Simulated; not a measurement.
# Na4Cu2, r2SCAN: a self-consistent calculation at fixed positions

Program: an electronic-structure code (development build), plane waves with its own PAW datasets. The cell is a known structure type with other elements put in, then strained and with its atoms displaced. It was generated, and needn't be a real material.

## Input

Lengths are in Å, energies in eV and positions fractional. Keys for the starting density, mixing and convergence are left out.

```yaml
crystal:
  lattice:
    - [-3.121578, 3.206154, 2.636048]
    - [3.19971, -3.176611, 2.69554]
    - [3.193343, 3.248376, -2.599877]
  atoms:
    - { symbol: Na, position: [0.647386, 0.145875, 0.78517] }
    - { symbol: Na, position: [0.158822, 0.355857, 0.515989] }
    - { symbol: Na, position: [0.357952, 0.877606, 0.176427] }
    - { symbol: Na, position: [0.817662, 0.649342, 0.5272] }
    - { symbol: Cu, position: [0.271907, 0.243698, 0.011329] }
    - { symbol: Cu, position: [0.76378, 0.738745, 0.030621] }
kpoints:
  mp_grid: { grid: [4, 4, 4], shift: [0.0, 0.0, 0.0] }
magnetization:
  spin_polarized: false
scf:
  occupations: { method: fermi_dirac }
  lower_state_search: "off"
hamiltonian:
  pseudopotentials: { kind: paw }
  xc: r2scan
basis:
  ecutwfc: 500
```

## Result

- Free energy: -19214.4831 eV per cell, -3202.4138 eV per atom (its zero depends on the PAW datasets)
- Energy extrapolated to zero smearing: -19214.4479 eV per cell
- Valence electrons: 74
- k-points at the start of the run: 36
- Spin: not polarised

Electrons near each atom are the smooth valence density's integral over a sphere (radii in Å: Na 1.40, Cu 1.40). The spheres may overlap, only waves up to 11 Å⁻¹ are summed, and the values aren't ionic charges.

| Atom | Electrons |
|---|---|
| Na 1 | 8.44 |
| Na 2 | 8.41 |
| Na 3 | 8.51 |
| Na 4 | 8.47 |
| Cu 5 | 18.42 |
| Cu 6 | 18.41 |

Long-wave Fourier components of the smooth valence density, as its integral over the cell times exp(-iG·r), in electrons:

| h k l | d, Å | Re | Im |
|---|---|---|---|
| 0 0 1 | 4.591 | 23.4 | -1.75 |
| 1 -1 0 | 4.491 | 24.2 | -5.91 |
| 0 1 0 | 4.153 | 0.38 | -0.61 |
| 1 0 0 | 4.131 | -2.86 | 0.77 |
| 0 1 -1 | 4.088 | -0.14 | 2.01 |
| 1 0 -1 | 4.035 | -1.42 | -2.50 |
| 1 -1 1 | 3.227 | 18.2 | -9.57 |
| 1 -1 -1 | 3.195 | 20.3 | -2.20 |
| 1 1 -1 | 2.665 | -2.80 | -2.26 |
| 1 0 1 | 2.576 | -17.1 | -1.04 |
| 0 1 1 | 2.574 | 19.7 | -0.62 |
| 1 -2 0 | 2.528 | -20.7 | -2.39 |
| 0 1 -2 | 2.527 | -22.8 | 0.58 |
| 1 -2 1 | 2.521 | 15.2 | 1.52 |

This state isn't known to be the ground state.
